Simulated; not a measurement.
# Se4Cm2, PBE: a self-consistent calculation at fixed positions

Program: an electronic-structure code (development build), plane waves with its own PAW datasets. The cell is disordered. It was generated, and needn't be a real material.

## Input

Lengths are in Å, energies in eV and positions fractional. Keys for the starting density, mixing and convergence are left out.

```yaml
crystal:
  lattice:
    - [6.332899, -0.15649, -0.713871]
    - [-0.270251, 5.45444, 0.092141]
    - [0.079596, 0.037568, 4.419316]
  atoms:
    - { symbol: Se, position: [0.654261, 0.324776, 0.805487] }
    - { symbol: Se, position: [0.852654, 0.102009, 0.339226] }
    - { symbol: Se, position: [0.66985, 0.826591, 0.782541] }
    - { symbol: Se, position: [0.919349, 0.593919, 0.219363] }
    - { symbol: Cm, position: [0.18949, 0.846844, 0.748253] }
    - { symbol: Cm, position: [0.318673, 0.310665, 0.260126] }
kpoints:
  mp_grid: { grid: [3, 4, 4], shift: [0.0, 0.5, 0.5] }
magnetization:
  spin_polarized: false
scf:
  occupations: { method: fermi_dirac }
  lower_state_search: "off"
hamiltonian:
  pseudopotentials: { kind: paw }
  xc: pbe
basis:
  ecutwfc: 420
```

## Result

- Free energy: -54257.5005 eV per cell, -9042.9167 eV per atom (its zero depends on the PAW datasets)
- Energy extrapolated to zero smearing: -54256.8452 eV per cell
- Valence electrons: 100
- k-points at the start of the run: 24
- Spin: not polarised

Electrons near each atom are the smooth valence density's integral over a sphere (radii in Å: Se 1.40, Cm 1.40). The spheres may overlap, only waves up to 11 Å⁻¹ are summed, and the values aren't ionic charges.

| Atom | Electrons |
|---|---|
| Se 1 | 14.97 |
| Se 2 | 14.90 |
| Se 3 | 14.92 |
| Se 4 | 14.99 |
| Cm 5 | 15.48 |
| Cm 6 | 15.46 |

Long-wave Fourier components of the smooth valence density, as its integral over the cell times exp(-iG·r), in electrons:

| h k l | d, Å | Re | Im |
|---|---|---|---|
| 1 0 0 | 6.329 | 5.50 | 15.3 |
| 0 1 0 | 5.446 | 2.61 | -2.21 |
| 0 0 1 | 4.400 | 1.65 | 1.21 |
| 1 -1 0 | 4.287 | 0.82 | -10.5 |
| 1 1 0 | 3.986 | 2.86 | 12.0 |
| 1 0 -1 | 3.781 | 0.42 | 22.4 |
| 1 0 1 | 3.465 | -10.5 | -17.2 |
| 0 1 1 | 3.452 | -26.4 | 16.3 |
| 0 1 -1 | 3.393 | 11.3 | -8.08 |
| 1 -1 -1 | 3.195 | -10.1 | 0.54 |
| 2 0 0 | 3.165 | -21.0 | 0.91 |
| 1 1 -1 | 3.023 | -17.5 | -18.8 |
| 1 -1 1 | 2.959 | 5.19 | -17.7 |
| 1 1 1 | 2.889 | 5.49 | 15.4 |

This state isn't known to be the ground state.
